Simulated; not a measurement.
# V2F4, PBEsol: a self-consistent calculation at fixed positions

Program: an electronic-structure code (development build), plane waves with its own PAW datasets. The cell is a known structure type with other elements put in, at an estimated volume. It was generated, and needn't be a real material.

## Input

Lengths are in Å, energies in eV and positions fractional. Keys for the starting density, mixing and convergence are left out.

```yaml
crystal:
  lattice:
    - [4.97028855, 0.0, 0.0]
    - [0.0, 4.97028855, 0.0]
    - [0.0, 0.0, 3.26722751]
  atoms:
    - { symbol: V, position: [0.0, 0.0, 0.0], spin: 3.0 }
    - { symbol: V, position: [0.5, 0.5, 0.5], spin: 3.0 }
    - { symbol: F, position: [0.304, 0.304, 0.0] }
    - { symbol: F, position: [0.696, 0.696, 0.0] }
    - { symbol: F, position: [0.804, 0.196, 0.5] }
    - { symbol: F, position: [0.196, 0.804, 0.5] }
kpoints:
  mp_grid: { grid: [4, 4, 6], shift: [0.0, 0.0, 0.5] }
magnetization:
  spin_polarized: true
scf:
  occupations: { method: fermi_dirac }
hamiltonian:
  pseudopotentials: { kind: paw }
  xc: pbesol
basis:
  ecutwfc: 420
```

## Result

- Free energy: -8975.1406 eV per cell, -1495.8568 eV per atom (its zero depends on the PAW datasets)
- Energy extrapolated to zero smearing: -8975.1362 eV per cell
- Valence electrons: 54
- k-points at the start of the run: 18
- Spin: collinear
- Total spin moment of the cell: about 6.0 μB

Electrons near each atom are the smooth valence density's integral over a sphere (radii in Å: V 1.40, F 0.96). The spheres may overlap, only waves up to 11 Å⁻¹ are summed, and the values aren't ionic charges. The spin moments are the program's own, from other spheres that don't overlap.

| Atom | Electrons | Spin moment, μB |
|---|---|---|
| V 1 | 12.04 | 2.29 |
| V 2 | 12.04 | 2.29 |
| F 3 | 6.70 | 0.02 |
| F 4 | 6.70 | 0.02 |
| F 5 | 6.70 | 0.02 |
| F 6 | 6.70 | 0.02 |

Long-wave Fourier components of the smooth valence density, as its integral over the cell times exp(-iG·r), in electrons:

| h k l | d, Å | Re | Im |
|---|---|---|---|
| 1 1 0 | 3.514 | 20.9 | 0.00 |
| 1 -1 0 | 3.514 | 20.9 | 0.00 |
| 0 1 1 | 2.730 | 8.78 | 0.00 |
| 0 1 -1 | 2.730 | 8.78 | 0.00 |
| 1 0 1 | 2.730 | 8.78 | 0.00 |
| 1 0 -1 | 2.730 | 8.78 | 0.00 |
| 0 2 0 | 2.485 | -0.49 | 0.00 |
| 2 0 0 | 2.485 | -0.49 | 0.00 |
| 1 1 1 | 2.393 | -16.7 | 0.00 |
| 1 1 -1 | 2.393 | -16.7 | 0.00 |
| 1 -1 1 | 2.393 | 16.7 | 0.00 |
| 1 -1 -1 | 2.393 | 16.7 | 0.00 |
| 1 2 0 | 2.223 | 10.5 | 0.00 |
| 1 -2 0 | 2.223 | -10.5 | 0.00 |

This state isn't known to be the ground state.
